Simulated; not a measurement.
# La4Sc2, PBE: a self-consistent calculation at fixed positions

Program: an electronic-structure code (development build), plane waves with its own PAW datasets. The cell is a known structure type with other elements put in, at an estimated volume. It was generated, and needn't be a real material.

## Input

Lengths are in Å, energies in eV and positions fractional. Keys for the starting density, mixing and convergence are left out.

```yaml
crystal:
  lattice:
    - [0.0, 4.626897, 4.626897]
    - [4.626897, 0.0, 4.626897]
    - [4.626897, 4.626897, 0.0]
  atoms:
    - { symbol: La, position: [0.625, 0.625, 0.625] }
    - { symbol: La, position: [0.125, 0.625, 0.625] }
    - { symbol: La, position: [0.625, 0.625, 0.125] }
    - { symbol: La, position: [0.625, 0.125, 0.625] }
    - { symbol: Sc, position: [0.0, 0.0, 0.0] }
    - { symbol: Sc, position: [0.25, 0.25, 0.25] }
kpoints:
  mp_grid: { grid: [4, 4, 4], shift: [0.0, 0.0, 0.0] }
magnetization:
  spin_polarized: false
scf:
  occupations: { method: fermi_dirac, width: 0.0341 }
  lower_state_search: "off"
hamiltonian:
  pseudopotentials: { kind: paw }
  xc: pbe
basis:
  ecutwfc: 420
```

## Result

- Free energy: -29269.7889 eV per cell, -4878.2981 eV per atom (its zero depends on the PAW datasets)
- Energy extrapolated to zero smearing: -29269.7663 eV per cell
- Valence electrons: 66
- k-points at the start of the run: 8
- Spin: not polarised

Electrons near each atom are the smooth valence density's integral over a sphere (radii in Å: La 1.40, Sc 1.40). The spheres may overlap, only waves up to 11 Å⁻¹ are summed, and the values aren't ionic charges.

| Atom | Electrons |
|---|---|
| La 1 | 8.41 |
| La 2 | 8.41 |
| La 3 | 8.41 |
| La 4 | 8.41 |
| Sc 5 | 9.23 |
| Sc 6 | 9.23 |

Long-wave Fourier components of the smooth valence density, as its integral over the cell times exp(-iG·r), in electrons:

| h k l | d, Å | Re | Im |
|---|---|---|---|
| 0 0 1 | 5.343 | -2.06 | 2.06 |
| 0 1 0 | 5.343 | -2.06 | 2.06 |
| 1 0 0 | 5.343 | -2.06 | 2.06 |
| 1 1 1 | 5.343 | -2.06 | -2.06 |
| 0 1 -1 | 3.272 | 13.5 | 0.00 |
| 1 0 -1 | 3.272 | 13.5 | 0.00 |
| 1 1 2 | 3.272 | 13.5 | 0.00 |
| 1 -1 0 | 3.272 | 13.5 | 0.00 |
| 1 2 1 | 3.272 | 13.5 | 0.00 |
| 2 1 1 | 3.272 | 13.5 | 0.00 |
| 0 1 2 | 2.790 | 10.6 | 10.6 |
| 0 2 1 | 2.790 | 10.6 | 10.6 |
| 1 0 2 | 2.790 | 10.6 | 10.6 |
| 1 1 -1 | 2.790 | 10.6 | -10.6 |

This state isn't known to be the ground state.
